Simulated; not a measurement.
# CuSbSr2O6, PBE: a self-consistent calculation at fixed positions

Program: an electronic-structure code (development build), plane waves with its own PAW datasets. The cell is a known structure type with other elements put in, at an estimated volume. It was generated, and needn't be a real material.

## Input

Lengths are in Å, energies in eV and positions fractional. Keys for the starting density, mixing and convergence are left out.

```yaml
crystal:
  lattice:
    - [0.0, 3.90436806, 3.90436806]
    - [3.90436806, 0.0, 3.90436806]
    - [3.90436806, 3.90436806, 0.0]
  atoms:
    - { symbol: Cu, position: [0.0, 0.0, 0.0], spin: 1.0 }
    - { symbol: Sb, position: [0.5, 0.5, 0.5] }
    - { symbol: Sr, position: [0.25, 0.25, 0.25] }
    - { symbol: Sr, position: [0.75, 0.75, 0.75] }
    - { symbol: O, position: [0.753562161, 0.246437839, 0.246437839] }
    - { symbol: O, position: [0.246437839, 0.753562161, 0.753562161] }
    - { symbol: O, position: [0.246437839, 0.753562161, 0.246437839] }
    - { symbol: O, position: [0.753562161, 0.246437839, 0.753562161] }
    - { symbol: O, position: [0.246437839, 0.246437839, 0.753562161] }
    - { symbol: O, position: [0.753562161, 0.753562161, 0.246437839] }
kpoints:
  mp_grid: { grid: [4, 4, 4], shift: [0.0, 0.0, 0.0] }
magnetization:
  spin_polarized: true
scf:
  occupations: { method: fermi_dirac, width: 0.0154 }
hamiltonian:
  pseudopotentials: { kind: paw }
  xc: pbe
basis:
  ecutwfc: 420
```

## Result

- Free energy: -23605.2062 eV per cell, -2360.5206 eV per atom (its zero depends on the PAW datasets)
- Energy extrapolated to zero smearing: -23605.2053 eV per cell
- Valence electrons: 90
- k-points at the start of the run: 8
- Spin: collinear
- Total spin moment of the cell: about 0.4 μB

Electrons near each atom are the smooth valence density's integral over a sphere (radii in Å: Cu 1.40, Sb 1.40, Sr 1.40, O 0.95). The spheres may overlap, only waves up to 11 Å⁻¹ are summed, and the values aren't ionic charges. The spin moments are the program's own, from other spheres that don't overlap.

| Atom | Electrons | Spin moment, μB |
|---|---|---|
| Cu 1 | 19.68 | 0.22 |
| Sb 2 | 14.09 | 0.00 |
| Sr 3 | 8.06 | 0.00 |
| Sr 4 | 8.06 | 0.00 |
| O 5 | 5.73 | 0.03 |
| O 6 | 5.73 | 0.03 |
| O 7 | 5.73 | 0.03 |
| O 8 | 5.73 | 0.03 |
| O 9 | 5.73 | 0.03 |
| O 10 | 5.73 | 0.03 |

Long-wave Fourier components of the smooth valence density, as its integral over the cell times exp(-iG·r), in electrons:

| h k l | d, Å | Re | Im |
|---|---|---|---|
| 0 0 1 | 4.508 | 5.92 | 0.00 |
| 0 1 0 | 4.508 | 5.92 | 0.00 |
| 1 0 0 | 4.508 | 5.92 | 0.00 |
| 1 1 1 | 4.508 | 5.92 | 0.00 |
| 0 1 1 | 3.904 | 24.4 | 0.00 |
| 1 0 1 | 3.904 | 24.4 | 0.00 |
| 1 1 0 | 3.904 | 24.4 | 0.00 |
| 0 1 -1 | 2.761 | 21.7 | 0.00 |
| 1 0 -1 | 2.761 | 21.7 | 0.00 |
| 1 1 2 | 2.761 | 21.7 | 0.00 |
| 1 2 1 | 2.761 | 21.7 | 0.00 |
| 1 -1 0 | 2.761 | 21.7 | 0.00 |
| 2 1 1 | 2.761 | 21.7 | 0.00 |
| 0 1 2 | 2.354 | 5.43 | 0.00 |

This state isn't known to be the ground state.
